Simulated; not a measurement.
# Bi2YbMg2, a composed functional: a self-consistent calculation at fixed positions

Program: an electronic-structure code (development build), plane waves with its own PAW datasets. The cell is a known structure type with other elements put in, at an estimated volume. It was generated, and needn't be a real material.

## Input

Lengths are in Å, energies in eV and positions fractional. Keys for the starting density, mixing and convergence are left out.

```yaml
crystal:
  lattice:
    - [4.738551, 0.0, 0.0]
    - [-2.369276, 4.103708, 0.0]
    - [0.0, 0.0, 7.683587]
  atoms:
    - { symbol: Bi, position: [0.6667, 0.3333, 0.24529] }
    - { symbol: Bi, position: [0.3333, 0.6667, 0.75471] }
    - { symbol: Yb, position: [0.0, 0.0, 0.0] }
    - { symbol: Mg, position: [0.6667, 0.3333, 0.6317] }
    - { symbol: Mg, position: [0.3333, 0.6667, 0.3683] }
kpoints:
  mp_grid: { grid: [3, 3, 1], shift: [0, 0, 0] }
magnetization:
  spin_polarized: false
scf:
  occupations: { method: fermi_dirac }
hamiltonian:
  pseudopotentials: { kind: paw }
  xc: { exchange: pbe, correlation: pbe, exx: { coeff: 0.296 } }
basis:
  ecutwfc: 420
```

## Result

The hybrid ran on the mesh above. Its free energy and density were then corrected to a 5×5×3 mesh, by adding the change that a PBE run showed between the two meshes.

- Free energy: -42437.8691 eV per cell, -8487.5738 eV per atom (its zero depends on the PAW datasets)
- Valence electrons: 74
- k-points at the start of the run: 4
- Spin: not polarised

Electrons near each atom are the smooth valence density's integral over a sphere (radii in Å: Bi 1.40, Yb 1.40, Mg 1.40). The spheres may overlap, only waves up to 11 Å⁻¹ are summed, and the values aren't ionic charges.

| Atom | Electrons |
|---|---|
| Bi 1 | 13.08 |
| Bi 2 | 13.08 |
| Yb 3 | 22.05 |
| Mg 4 | 8.86 |
| Mg 5 | 8.86 |

Long-wave Fourier components of the smooth valence density, as its integral over the cell times exp(-iG·r), in electrons:

| h k l | d, Å | Re | Im |
|---|---|---|---|
| 0 0 1 | 7.684 | 10.5 | 0.00 |
| 1 0 0 | 4.104 | 0.67 | 0.00 |
| 0 1 0 | 4.104 | 0.67 | 0.00 |
| 1 -1 0 | 4.104 | 0.65 | 0.00 |
| 0 0 2 | 3.842 | -2.64 | 0.00 |
| 1 0 1 | 3.620 | 29.9 | 0.00 |
| 1 0 -1 | 3.620 | 16.2 | 0.00 |
| 0 1 1 | 3.620 | 16.2 | 0.00 |
| 0 1 -1 | 3.620 | 29.9 | 0.00 |
| 1 -1 1 | 3.620 | 16.2 | 0.00 |
| 1 -1 -1 | 3.620 | 29.9 | 0.00 |
| 0 1 2 | 2.805 | 11.2 | 0.00 |
| 0 1 -2 | 2.805 | 36.3 | 0.00 |
| 1 0 2 | 2.805 | 36.3 | 0.00 |

This state isn't known to be the ground state.
